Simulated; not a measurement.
# Ba2Ni2F8, PBE: a self-consistent calculation at fixed positions

Program: an electronic-structure code (development build), plane waves with its own PAW datasets. The cell is a known structure type with other elements put in, then strained and with its atoms displaced. It was generated, and needn't be a real material.

## Input

Lengths are in Å, energies in eV and positions fractional. Keys for the starting density, mixing and convergence are left out.

```yaml
crystal:
  lattice:
    - [4.19644, -0.002401, -0.007032]
    - [2.102382, -7.307821, -0.022482]
    - [0.009782, -0.015223, -5.843815]
  atoms:
    - { symbol: Ba, position: [0.875151, 0.295707, 0.555361] }
    - { symbol: Ba, position: [0.126695, 0.724561, 0.048667] }
    - { symbol: Ni, position: [0.439417, 0.172585, 0.000599] }
    - { symbol: Ni, position: [0.572219, 0.81903, 0.503857] }
    - { symbol: F, position: [0.280017, 0.4041, 0.799874] }
    - { symbol: F, position: [0.704931, 0.608329, 0.316217] }
    - { symbol: F, position: [0.336842, 0.331156, 0.275024] }
    - { symbol: F, position: [0.675882, 0.668486, 0.775328] }
    - { symbol: F, position: [0.449886, 0.060228, 0.676285] }
    - { symbol: F, position: [0.534733, 0.946264, 0.174787] }
    - { symbol: F, position: [0.920686, 0.163374, 2.4e-05] }
    - { symbol: F, position: [0.093904, 0.846223, 0.483209] }
kpoints:
  mp_grid: { grid: [5, 3, 3], shift: [0.5, 0.0, 0.0] }
magnetization:
  spin_polarized: false
scf:
  occupations: { method: fermi_dirac }
  lower_state_search: "off"
hamiltonian:
  pseudopotentials: { kind: paw }
  xc: pbe
basis:
  ecutwfc: 420
```

## Result

- Free energy: -30055.1480 eV per cell, -2504.5957 eV per atom (its zero depends on the PAW datasets)
- Energy extrapolated to zero smearing: -30055.0232 eV per cell
- Valence electrons: 112
- k-points at the start of the run: 23
- Spin: not polarised

Electrons near each atom are the smooth valence density's integral over a sphere (radii in Å: Ba 1.40, Ni 1.38, F 0.96). The spheres may overlap, only waves up to 11 Å⁻¹ are summed, and the values aren't ionic charges.

| Atom | Electrons |
|---|---|
| Ba 1 | 7.34 |
| Ba 2 | 7.33 |
| Ni 3 | 17.63 |
| Ni 4 | 17.77 |
| F 5 | 6.70 |
| F 6 | 6.72 |
| F 7 | 6.70 |
| F 8 | 6.71 |
| F 9 | 6.69 |
| F 10 | 6.71 |
| F 11 | 6.68 |
| F 12 | 6.68 |

Long-wave Fourier components of the smooth valence density, as its integral over the cell times exp(-iG·r), in electrons:

| h k l | d, Å | Re | Im |
|---|---|---|---|
| 0 1 0 | 7.306 | 14.0 | 0.51 |
| 0 0 1 | 5.844 | -0.45 | 0.19 |
| 0 1 1 | 4.575 | 5.55 | -27.6 |
| 0 1 -1 | 4.552 | -2.38 | -25.4 |
| 1 1 0 | 4.035 | -30.1 | -1.11 |
| 1 0 0 | 4.032 | -30.3 | -0.01 |
| 0 2 0 | 3.653 | -24.8 | -0.18 |
| 1 1 1 | 3.327 | 1.95 | 19.8 |
| 1 0 1 | 3.322 | 0.98 | -11.6 |
| 1 0 -1 | 3.316 | -0.68 | -12.2 |
| 1 1 -1 | 3.313 | -1.17 | 22.6 |
| 1 2 0 | 3.181 | 11.6 | 0.09 |
| 1 -1 0 | 3.178 | 3.59 | -0.63 |
| 0 2 1 | 3.105 | 5.71 | -28.6 |

This state isn't known to be the ground state.
